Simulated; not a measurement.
# SnBa2O4, PBEsol: a self-consistent calculation at fixed positions

Program: an electronic-structure code (development build), plane waves with its own PAW datasets. The cell is strained, with displaced atoms. It was generated, and needn't be a real material.

## Input

Lengths are in Å, energies in eV and positions fractional. Keys for the starting density, mixing and convergence are left out.

```yaml
crystal:
  lattice:
    - [-0.003911, 4.1046, -0.001218]
    - [4.083694, -0.003911, -0.000137]
    - [2.040111, 2.052301, -6.561022]
  atoms:
    - { symbol: Sn, position: [0.005259, 4.5e-05, 0.999457] }
    - { symbol: Ba, position: [0.361446, 0.356429, 0.29036] }
    - { symbol: Ba, position: [0.647964, 0.642889, 0.710108] }
    - { symbol: O, position: [0.012435, 0.507297, 0.99748] }
    - { symbol: O, position: [0.498033, 0.989528, 0.996938] }
    - { symbol: O, position: [0.164205, 0.157844, 0.687721] }
    - { symbol: O, position: [0.839854, 0.822325, 0.309094] }
kpoints:
  mp_grid: { grid: [5, 5, 3], shift: [0.0, 0.5, 0.0] }
magnetization:
  spin_polarized: false
scf:
  occupations: { method: fermi_dirac }
  lower_state_search: "off"
hamiltonian:
  pseudopotentials: { kind: paw }
  xc: pbesol
basis:
  ecutwfc: 420
```

## Result

- Free energy: -19925.1791 eV per cell, -2846.4542 eV per atom (its zero depends on the PAW datasets)
- Energy extrapolated to zero smearing: -19925.1791 eV per cell
- Valence electrons: 58
- k-points at the start of the run: 38
- Spin: not polarised

Electrons near each atom are the smooth valence density's integral over a sphere (radii in Å: Sn 1.40, Ba 1.40, O 0.95). The spheres may overlap, only waves up to 11 Å⁻¹ are summed, and the values aren't ionic charges.

| Atom | Electrons |
|---|---|
| Sn 1 | 12.95 |
| Ba 2 | 7.42 |
| Ba 3 | 7.43 |
| O 4 | 5.75 |
| O 5 | 5.74 |
| O 6 | 5.63 |
| O 7 | 5.64 |

Long-wave Fourier components of the smooth valence density, as the integral over the cell of the density times exp(-iG·r), in electrons:

| h k l | d, Å | Re | Im |
|---|---|---|---|
| 0 0 1 | 6.560 | 15.4 | 0.21 |
| 1 0 1 | 3.918 | 9.69 | -0.60 |
| 1 0 0 | 3.917 | 8.75 | -0.67 |
| 0 1 1 | 3.899 | 9.95 | 1.09 |
| 0 1 0 | 3.899 | 8.43 | 0.88 |
| 0 0 2 | 3.280 | 4.07 | 0.27 |
| 1 0 2 | 2.994 | 5.55 | -0.93 |
| 1 0 -1 | 2.992 | 5.29 | -0.66 |
| 0 1 2 | 2.985 | 5.61 | -0.13 |
| 0 1 -1 | 2.985 | 5.25 | 0.01 |
| 1 -1 0 | 2.898 | 14.3 | -0.74 |
| 1 1 1 | 2.892 | 14.3 | 0.15 |
| 1 -1 1 | 2.651 | -5.79 | 0.27 |
| 1 -1 -1 | 2.650 | -5.24 | 0.53 |

This state isn't known to be the ground state.
